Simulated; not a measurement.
# Ir2Si2Sm, a composed functional: a self-consistent calculation at fixed positions

Program: an electronic-structure code (development build), plane waves with its own PAW datasets. The cell is strained, with displaced atoms. It was generated, and needn't be a real material.

## Input

Lengths are in Å, energies in eV and positions fractional. Keys for the starting density, mixing and convergence are left out.

```yaml
crystal:
  lattice:
    - [-0.011495, 4.010192, 0.003491]
    - [4.004532, -0.011495, 0.005032]
    - [1.990316, 1.995046, -4.932381]
  atoms:
    - { symbol: Ir, position: [0.742849, 0.194622, 0.534707] }
    - { symbol: Ir, position: [0.272162, 0.729846, 0.493183] }
    - { symbol: Si, position: [0.396265, 0.36427, 0.286578] }
    - { symbol: Si, position: [0.577139, 0.592375, 0.761192] }
    - { symbol: Sm, position: [0.991743, 0.995159, 0.012627] }
kpoints:
  mp_grid: { grid: [5, 5, 4], shift: [0.0, 0.5, 0.5] }
magnetization:
  spin_polarized: false
scf:
  occupations: { method: gaussian, width: 0.0474 }
  lower_state_search: "off"
hamiltonian:
  pseudopotentials: { kind: paw }
  xc: { exchange: b88, correlation: pbe }
basis:
  ecutwfc: 420
```

## Result

- Free energy: -33498.3927 eV per cell, -6699.6785 eV per atom (its zero depends on the PAW datasets)
- Energy extrapolated to zero smearing: -33498.3803 eV per cell
- Valence electrons: 58
- k-points at the start of the run: 50
- Spin: not polarised

Electrons near each atom are the smooth valence density's integral over a sphere (radii in Å: Ir 1.40, Si 1.40, Sm 1.40). The spheres may overlap, only waves up to 11 Å⁻¹ are summed, and the values aren't ionic charges.

| Atom | Electrons |
|---|---|
| Ir 1 | 16.51 |
| Ir 2 | 16.59 |
| Si 3 | 4.55 |
| Si 4 | 4.37 |
| Sm 5 | 13.83 |

Long-wave Fourier components of the smooth valence density, as its integral over the cell times exp(-iG·r), in electrons:

| h k l | d, Å | Re | Im |
|---|---|---|---|
| 0 0 1 | 4.937 | -15.3 | 1.47 |
| 1 0 0 | 3.718 | 5.20 | 0.39 |
| 0 1 0 | 3.714 | 10.3 | 0.57 |
| 1 0 1 | 3.713 | 7.88 | -0.05 |
| 0 1 1 | 3.708 | 8.81 | -0.42 |
| 1 -1 0 | 2.842 | -8.14 | 5.46 |
| 1 1 1 | 2.825 | -8.86 | -1.80 |
| 1 0 -1 | 2.546 | 11.6 | 1.28 |
| 0 1 -1 | 2.546 | 4.30 | -0.25 |
| 1 0 2 | 2.542 | 11.0 | -1.63 |
| 0 1 2 | 2.539 | 5.68 | -1.27 |
| 0 0 2 | 2.468 | 20.8 | -3.41 |
| 1 -1 1 | 2.463 | 21.2 | -6.08 |
| 1 -1 -1 | 2.462 | 22.3 | -2.41 |

This state isn't known to be the ground state.
